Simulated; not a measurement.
# S4Zr2P2Co2MoB4, a composed functional +U: a self-consistent calculation at fixed positions

Program: an electronic-structure code (development build), plane waves with its own PAW datasets. The cell is a stack of two films. It was generated, and needn't be a real material.

## Input

Lengths are in Å, energies in eV and positions fractional. Keys for the starting density, mixing and convergence are left out.

```yaml
crystal:
  lattice:
    - [3.149175, 0.014781, 0.006415]
    - [-0.818807, -2.914804, 0.00381]
    - [0.047278, -0.04357, 23.156112]
  atoms:
    - { symbol: S, position: [0.426913, 0.883683, 0.527905], spin: 0.0 }
    - { symbol: S, position: [0.4285, 0.879835, 0.172593], spin: 0.0 }
    - { symbol: S, position: [0.41941, 0.893104, 0.657658], spin: 0.0 }
    - { symbol: S, position: [0.442011, 0.893121, 0.301926], spin: 0.0 }
    - { symbol: Zr, position: [0.074305, 0.201477, 0.586238], spin: 0.0 }
    - { symbol: Zr, position: [0.756842, 0.570694, 0.237132], spin: 0.0 }
    - { symbol: P, position: [0.454014, 0.909766, 0.412253], spin: 0.0 }
    - { symbol: P, position: [0.423849, 0.902805, 0.057054], spin: 0.0 }
    - { symbol: Co, position: [0.691385, 0.247053, 0.94922], spin: 3.0 }
    - { symbol: Co, position: [0.679642, 0.231513, 0.753767], spin: -3.0 }
    - { symbol: Mo, position: [0.666648, 0.691331, 0.849868], spin: 2.0 }
    - { symbol: B, position: [0.186793, 0.726476, 0.780854], spin: 0.0 }
    - { symbol: B, position: [0.173349, 0.768823, 0.920484], spin: 0.0 }
    - { symbol: B, position: [0.160447, 0.197035, 0.819819], spin: 0.0 }
    - { symbol: B, position: [0.200455, 0.222091, 0.882124], spin: 0.0 }
kpoints:
  mp_grid: { grid: [6, 6, 1], shift: [0.0, 0.0, 0.0] }
magnetization:
  spin_polarized: true
scf:
  occupations: { method: fermi_dirac }
hamiltonian:
  pseudopotentials: { kind: paw }
  xc: { exchange: { rpbe: 0.81, pbe: 0.19 }, correlation: lda }
  hubbard:
    projectors: all-electron-ortho-atomic
    sites:
      - { species: Co, l: d, u_eff: 2.48 }
      - { species: Mo, l: d, u_eff: 2.39 }
total_charge: 2
basis:
  ecutwfc: 420
```

## Result

- Free energy: -29681.8211 eV per cell, -1978.7881 eV per atom (its zero depends on the PAW datasets)
- Energy extrapolated to zero smearing: -29681.7233 eV per cell
- Valence electrons: 116
- k-points at the start of the run: 20
- Spin: collinear
- Total spin moment of the cell: about -0.3 μB

Electrons near each atom are the smooth valence density's integral over a sphere (radii in Å: S 1.32, Zr 1.40, P 1.39, Co 1.39, Mo 1.40, B 1.15). The spheres may overlap, only waves up to 11 Å⁻¹ are summed, and the values aren't ionic charges. The spin moments are the program's own, from other spheres that don't overlap.

| Atom | Electrons | Spin moment, μB |
|---|---|---|
| S 1 | 5.81 | 0.00 |
| S 2 | 5.66 | -0.01 |
| S 3 | 5.55 | -0.02 |
| S 4 | 5.69 | -0.01 |
| Zr 5 | 10.72 | 0.00 |
| Zr 6 | 10.78 | 0.01 |
| P 7 | 3.77 | -0.01 |
| P 8 | 3.75 | -0.05 |
| Co 9 | 16.87 | 1.33 |
| Co 10 | 16.98 | -1.45 |
| Mo 11 | 13.85 | -0.01 |
| B 12 | 3.40 | 0.01 |
| B 13 | 3.38 | -0.02 |
| B 14 | 4.24 | -0.01 |
| B 15 | 4.30 | 0.00 |

Long-wave Fourier components of the smooth valence density, as its integral over the cell times exp(-iG·r), in electrons:

| h k l | d, Å | Re | Im |
|---|---|---|---|
| 0 0 1 | 23.156 | 14.2 | 27.5 |
| 0 0 2 | 11.578 | -15.0 | 12.7 |
| 0 0 3 | 7.719 | -9.17 | 22.8 |
| 0 0 4 | 5.789 | 10.2 | -0.36 |
| 0 0 5 | 4.631 | 9.65 | 12.8 |
| 0 0 6 | 3.859 | -20.2 | 6.03 |
| 0 0 7 | 3.308 | -3.55 | 0.82 |
| 1 0 0 | 3.028 | -18.7 | 22.1 |
| 1 0 1 | 3.004 | -16.9 | 14.6 |
| 1 0 -1 | 3.000 | 3.55 | 18.7 |
| 1 0 2 | 2.933 | -8.54 | -16.3 |
| 1 0 -2 | 2.926 | 18.2 | -3.34 |
| 0 1 0 | 2.911 | 6.51 | -12.4 |
| 0 0 8 | 2.894 | -0.20 | 7.77 |

This state isn't known to be the ground state.
